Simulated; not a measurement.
# Rb3W3P2, a composed functional: a self-consistent calculation at fixed positions

Program: an electronic-structure code (development build), plane waves with its own PAW datasets. The cell is a known structure type with other elements put in, at an estimated volume. It was generated, and needn't be a real material.

## Input

Lengths are in Å, energies in eV and positions fractional. Keys for the starting density, mixing and convergence are left out.

```yaml
crystal:
  lattice:
    - [3.09269007, 5.35669494, 0.0]
    - [-3.09269007, 5.35669494, 0.0]
    - [-3.09269007, 1.78556198, 6.94091292]
  atoms:
    - { symbol: Rb, position: [0.5, 0.0, 0.5] }
    - { symbol: Rb, position: [0.0813, 0.8374, 0.2439] }
    - { symbol: Rb, position: [0.9187, 0.1626, 0.7561] }
    - { symbol: W, position: [0.5, 0.5, 0.0] }
    - { symbol: W, position: [0.0, 0.5, 0.0] }
    - { symbol: W, position: [0.5, 0.0, 0.0] }
    - { symbol: P, position: [0.2471, 0.5058, 0.7413] }
    - { symbol: P, position: [0.7529, 0.4942, 0.2587] }
kpoints:
  mp_grid: { grid: [4, 4, 3], shift: [0.0, 0.0, 0.0] }
magnetization:
  spin_polarized: false
scf:
  occupations: { method: fermi_dirac, width: 0.0328 }
  lower_state_search: "off"
hamiltonian:
  pseudopotentials: { kind: paw }
  xc: { exchange: { b88: 0.62, rpbe: 0.38 }, correlation: lyp }
basis:
  ecutwfc: 420
```

## Result

- Free energy: -42546.4766 eV per cell, -5318.3096 eV per atom (its zero depends on the PAW datasets)
- Energy extrapolated to zero smearing: -42546.4621 eV per cell
- Valence electrons: 79
- k-points at the start of the run: 17
- Spin: not polarised

Electrons near each atom are the smooth valence density's integral over a sphere (radii in Å: Rb 1.40, W 1.40, P 1.39). The spheres may overlap, only waves up to 11 Å⁻¹ are summed, and the values aren't ionic charges.

| Atom | Electrons |
|---|---|
| Rb 1 | 7.46 |
| Rb 2 | 7.53 |
| Rb 3 | 7.53 |
| W 4 | 12.17 |
| W 5 | 12.17 |
| W 6 | 12.17 |
| P 7 | 4.63 |
| P 8 | 4.63 |

Long-wave Fourier components of the smooth valence density, as its integral over the cell times exp(-iG·r), in electrons:

| h k l | d, Å | Re | Im |
|---|---|---|---|
| 0 0 1 | 6.941 | 29.5 | 0.00 |
| 1 0 0 | 5.188 | -5.96 | 0.00 |
| 0 1 1 | 5.188 | -5.96 | 0.00 |
| 1 1 0 | 5.188 | -5.96 | 0.00 |
| 1 0 -1 | 4.763 | -4.53 | 0.00 |
| 0 1 0 | 4.763 | -4.53 | 0.00 |
| 1 1 1 | 4.763 | -4.53 | 0.00 |
| 1 0 1 | 3.733 | -3.32 | 0.00 |
| 0 1 2 | 3.733 | -3.32 | 0.00 |
| 1 1 -1 | 3.733 | -3.32 | 0.00 |
| 0 0 2 | 3.470 | 15.6 | 0.00 |
| 0 1 -1 | 3.288 | -19.8 | 0.00 |
| 1 0 -2 | 3.288 | -19.9 | 0.00 |
| 1 1 2 | 3.288 | -19.9 | 0.00 |

This state isn't known to be the ground state.
